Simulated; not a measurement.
# Se, r2SCAN: a self-consistent calculation at fixed positions

Program: an electronic-structure code (development build), plane waves with its own PAW datasets. The cell is a known structure type with other elements put in, then strained and with its atoms displaced. It was generated, and needn't be a real material.

## Input

Lengths are in Å, energies in eV and positions fractional. Keys for the starting density, mixing and convergence are left out.

```yaml
crystal:
  lattice:
    - [-2.189103, 2.208006, 2.271427]
    - [2.171732, -2.164086, 2.210137]
    - [2.219804, 2.194787, -2.227508]
  atoms:
    - { symbol: Se, position: [0.988054, 0.99395, 0.998181] }
kpoints:
  mp_grid: { grid: [6, 6, 6], shift: [0.5, 0.5, 0.5] }
magnetization:
  spin_polarized: false
scf:
  occupations: { method: fermi_dirac }
  lower_state_search: "off"
hamiltonian:
  pseudopotentials: { kind: paw }
  xc: r2scan
basis:
  ecutwfc: 500
```

## Result

- Free energy: -5476.0623 eV per cell, -5476.0623 eV per atom (its zero depends on the PAW datasets)
- Energy extrapolated to zero smearing: -5476.0281 eV per cell
- Valence electrons: 16
- k-points at the start of the run: 108
- Spin: not polarised

Electrons near each atom are the smooth valence density's integral over a sphere (radii in Å: Se 1.40). The spheres may overlap, only waves up to 11 Å⁻¹ are summed, and the values aren't ionic charges.

| Atom | Electrons |
|---|---|
| Se 1 | 14.37 |

Long-wave Fourier components of the smooth valence density, as its integral over the cell times exp(-iG·r), in electrons:

| h k l | d, Å | Re | Im |
|---|---|---|---|
| 1 0 0 | 3.172 | 11.1 | 0.83 |
| 1 0 -1 | 3.149 | 11.0 | 0.70 |
| 0 0 1 | 3.131 | 11.0 | 0.13 |
| 0 1 0 | 3.124 | 11.0 | 0.42 |
| 0 1 -1 | 3.109 | 11.0 | 0.29 |
| 1 -1 0 | 3.087 | 10.9 | 0.40 |
| 1 1 -1 | 2.240 | 8.56 | 0.87 |
| 1 -1 1 | 2.201 | 8.47 | 0.41 |
| 1 -1 -1 | 2.196 | 8.45 | 0.22 |
| 2 0 -1 | 1.830 | 7.06 | 0.99 |
| 1 1 0 | 1.829 | 7.08 | 0.80 |
| 1 0 1 | 1.820 | 7.05 | 0.61 |
| 1 1 -2 | 1.815 | 7.04 | 0.64 |
| 0 1 1 | 1.809 | 7.03 | 0.35 |

This state isn't known to be the ground state.
